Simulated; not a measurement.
# Pb2Ag2Br2As2, PBE: a self-consistent calculation at fixed positions

Program: an electronic-structure code (development build), plane waves with its own PAW datasets. The cell is a known structure type with other elements put in, then strained and with its atoms displaced. It was generated, and needn't be a real material.

## Input

Lengths are in Å, energies in eV and positions fractional. Keys for the starting density, mixing and convergence are left out.

```yaml
crystal:
  lattice:
    - [4.161636, -0.073722, -0.02038]
    - [-0.073722, 4.239858, -0.032161]
    - [-0.056672, -0.089431, 11.732493]
  atoms:
    - { symbol: Pb, position: [0.272828, 0.205071, 0.890341] }
    - { symbol: Pb, position: [0.77969, 0.764883, 0.115738] }
    - { symbol: Ag, position: [0.254649, 0.25427, 0.35101] }
    - { symbol: Ag, position: [0.777234, 0.723345, 0.657517] }
    - { symbol: Br, position: [0.272815, 0.269266, 0.598748] }
    - { symbol: Br, position: [0.714034, 0.722312, 0.404053] }
    - { symbol: As, position: [0.748328, 0.277528, 0.987792] }
    - { symbol: As, position: [0.229795, 0.745775, 0.999229] }
kpoints:
  mp_grid: { grid: [4, 4, 2], shift: [0.0, 0.0, 0.5] }
magnetization:
  spin_polarized: false
scf:
  occupations: { method: fermi_dirac }
  lower_state_search: "off"
hamiltonian:
  pseudopotentials: { kind: paw }
  xc: pbe
basis:
  ecutwfc: 420
```

## Result

- Free energy: -54265.7517 eV per cell, -6783.2190 eV per atom (its zero depends on the PAW datasets)
- Energy extrapolated to zero smearing: -54265.7116 eV per cell
- Valence electrons: 110
- k-points at the start of the run: 16
- Spin: not polarised

Electrons near each atom are the smooth valence density's integral over a sphere (radii in Å: Pb 1.40, Ag 1.40, Br 1.40, As 1.40). The spheres may overlap, only waves up to 11 Å⁻¹ are summed, and the values aren't ionic charges.

| Atom | Electrons |
|---|---|
| Pb 1 | 12.60 |
| Pb 2 | 12.41 |
| Ag 3 | 17.78 |
| Ag 4 | 17.77 |
| Br 5 | 6.01 |
| Br 6 | 6.02 |
| As 7 | 14.66 |
| As 8 | 14.69 |

Long-wave Fourier components of the smooth valence density, as its integral over the cell times exp(-iG·r), in electrons:

| h k l | d, Å | Re | Im |
|---|---|---|---|
| 0 0 1 | 11.731 | 17.3 | 1.46 |
| 0 0 2 | 5.865 | 22.1 | 2.58 |
| 0 1 0 | 4.237 | -3.01 | 0.28 |
| 1 0 0 | 4.160 | 2.30 | -0.26 |
| 0 1 -1 | 4.005 | 9.32 | 1.68 |
| 0 1 1 | 3.966 | -3.33 | 0.28 |
| 1 0 -1 | 3.933 | 9.69 | -0.10 |
| 0 0 3 | 3.910 | 43.7 | 1.02 |
| 1 0 1 | 3.908 | -6.19 | 1.19 |
| 0 1 -2 | 3.460 | -38.1 | -4.32 |
| 0 1 2 | 3.410 | 35.9 | 1.33 |
| 1 0 -2 | 3.409 | -34.0 | 3.63 |
| 1 0 2 | 3.377 | 33.8 | -7.34 |
| 1 -1 0 | 3.022 | 24.8 | -10.9 |

This state isn't known to be the ground state.
